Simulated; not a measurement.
# Ag4O4Rb3, r2SCAN with spin-orbit coupling: a self-consistent calculation at fixed positions

Program: an electronic-structure code (development build), plane waves with its own PAW datasets. The cell is a crystal's, with a point defect. It was generated, and needn't be a real material.

## Input

Lengths are in Å, energies in eV and positions fractional. Keys for the starting density, mixing and convergence are left out.

```yaml
crystal:
  lattice:
    - [0.053187, -0.044708, 5.648393]
    - [5.029823, -5.041691, 2.910739]
    - [5.017718, 5.082773, -2.8167]
  atoms:
    - { symbol: Ag, position: [0.135932, 0.999801, 0.27794] }
    - { symbol: Ag, position: [0.152081, 0.687339, 0.004865] }
    - { symbol: Ag, position: [0.826483, 0.996128, 0.69445] }
    - { symbol: Ag, position: [0.869929, 0.277149, 0.007005] }
    - { symbol: O, position: [0.970733, 0.297841, 0.278313] }
    - { symbol: O, position: [0.279271, 0.711428, 0.297694] }
    - { symbol: O, position: [0.998304, 0.714598, 0.732101] }
    - { symbol: O, position: [0.711625, 0.30015, 0.709645] }
    - { symbol: Rb, position: [0.160175, 0.323695, 0.672257] }
    - { symbol: Rb, position: [0.502441, 0.326149, 0.31619] }
    - { symbol: Rb, position: [0.477424, 0.694899, 0.666823] }
kpoints:
  mp_grid: { grid: [4, 3, 3], shift: [0.0, 0.5, 0.5] }
magnetization:
  noncollinear: true
  spin_orbit: true
scf:
  occupations: { method: cold, width: 0.0845 }
hamiltonian:
  pseudopotentials: { kind: paw_fr }
  xc: r2scan
total_charge: -2
basis:
  ecutwfc: 500
```

## Result

- Free energy: -42465.1105 eV per cell, -3860.4646 eV per atom (its zero depends on the PAW datasets)
- Energy extrapolated to zero smearing: -42465.1117 eV per cell
- Valence electrons: 129
- k-points at the start of the run: 19
- Spin: spinor wavefunctions, with every site's spin moment under 0.01 μB

Electrons near each atom are the smooth valence density's integral over a sphere (radii in Å: Ag 1.40, O 0.95, Rb 1.40). The spheres may overlap, only waves up to 11 Å⁻¹ are summed, and the values aren't ionic charges.

| Atom | Electrons |
|---|---|
| Ag 1 | 18.23 |
| Ag 2 | 18.32 |
| Ag 3 | 18.21 |
| Ag 4 | 18.33 |
| O 5 | 5.66 |
| O 6 | 5.62 |
| O 7 | 5.69 |
| O 8 | 5.61 |
| Rb 9 | 7.53 |
| Rb 10 | 7.54 |
| Rb 11 | 7.54 |

Long-wave Fourier components of the smooth valence density, as its integral over the cell times exp(-iG·r), in electrons:

| h k l | d, Å | Re | Im |
|---|---|---|---|
| 0 0 1 | 7.145 | 10.6 | 4.29 |
| 0 1 0 | 7.085 | 9.60 | -6.72 |
| 0 1 -1 | 5.039 | -6.08 | 3.07 |
| 0 1 1 | 5.023 | -18.7 | -1.23 |
| 1 1 0 | 4.963 | 44.9 | 2.25 |
| 1 1 -1 | 4.960 | 36.7 | 10.0 |
| 1 0 0 | 4.894 | 37.6 | -4.46 |
| 1 0 -1 | 4.883 | 48.1 | -0.18 |
| 0 0 2 | 3.572 | -22.8 | -10.1 |
| 1 2 -1 | 3.553 | -10.8 | -8.27 |
| 1 2 0 | 3.551 | -15.6 | 2.31 |
| 0 2 0 | 3.543 | -21.9 | 1.60 |
| 1 1 1 | 3.541 | -13.2 | -9.66 |
| 1 1 -2 | 3.538 | -10.7 | -1.80 |

This state isn't known to be the ground state.
